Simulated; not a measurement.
# BrTl3, a composed functional: a self-consistent calculation at fixed positions

Program: an electronic-structure code (development build), plane waves with its own PAW datasets. The cell is a crystal's, with a point defect. It was generated, and needn't be a real material.

## Input

Lengths are in Å, energies in eV and positions fractional. Keys for the starting density, mixing and convergence are left out.

```yaml
crystal:
  lattice:
    - [4.516878, 0.005059, 0.003579]
    - [0.005059, 4.531618, -0.009311]
    - [0.003579, -0.009311, 4.558309]
  atoms:
    - { symbol: Br, position: [0.997703, 0.505038, 0.488914] }
    - { symbol: Tl, position: [0.497688, 0.997413, 0.51125] }
    - { symbol: Tl, position: [0.504075, 0.482034, 0.008009] }
    - { symbol: Tl, position: [0.993914, 0.97573, 0.991282] }
kpoints:
  mp_grid: { grid: [4, 4, 4], shift: [0.5, 0.0, 0.5] }
magnetization:
  spin_polarized: false
scf:
  occupations: { method: cold, width: 0.0233 }
  lower_state_search: "off"
hamiltonian:
  pseudopotentials: { kind: paw }
  xc: { exchange: { pbe: 0.87, rpbe: 0.13 }, correlation: lyp }
basis:
  ecutwfc: 420
```

## Result

- Free energy: -37076.0838 eV per cell, -9269.0209 eV per atom (its zero depends on the PAW datasets)
- Energy extrapolated to zero smearing: -37076.0833 eV per cell
- Valence electrons: 46
- k-points at the start of the run: 32
- Spin: not polarised

Electrons near each atom are the smooth valence density's integral over a sphere (radii in Å: Br 1.40, Tl 1.40). The spheres may overlap, only waves up to 11 Å⁻¹ are summed, and the values aren't ionic charges.

| Atom | Electrons |
|---|---|
| Br 1 | 6.17 |
| Tl 2 | 11.38 |
| Tl 3 | 11.36 |
| Tl 4 | 11.38 |

Long-wave Fourier components of the smooth valence density, as its integral over the cell times exp(-iG·r), in electrons:

| h k l | d, Å | Re | Im |
|---|---|---|---|
| 0 0 1 | 4.558 | 4.89 | 0.39 |
| 0 1 0 | 4.532 | 4.84 | 0.68 |
| 1 0 0 | 4.517 | -4.87 | 0.54 |
| 0 1 -1 | 3.220 | -4.03 | -1.45 |
| 1 0 1 | 3.211 | 4.10 | 0.56 |
| 0 1 1 | 3.207 | -4.24 | 1.58 |
| 1 0 -1 | 3.206 | 4.09 | 0.50 |
| 1 1 0 | 3.203 | 3.94 | 1.86 |
| 1 -1 0 | 3.196 | 3.97 | -1.98 |
| 1 1 -1 | 2.623 | 19.7 | 2.00 |
| 1 -1 1 | 2.622 | 19.7 | -1.62 |
| 1 1 1 | 2.618 | 19.6 | 1.52 |
| 1 -1 -1 | 2.612 | 19.6 | -1.15 |
| 0 0 2 | 2.279 | 15.6 | -0.42 |

This state isn't known to be the ground state.
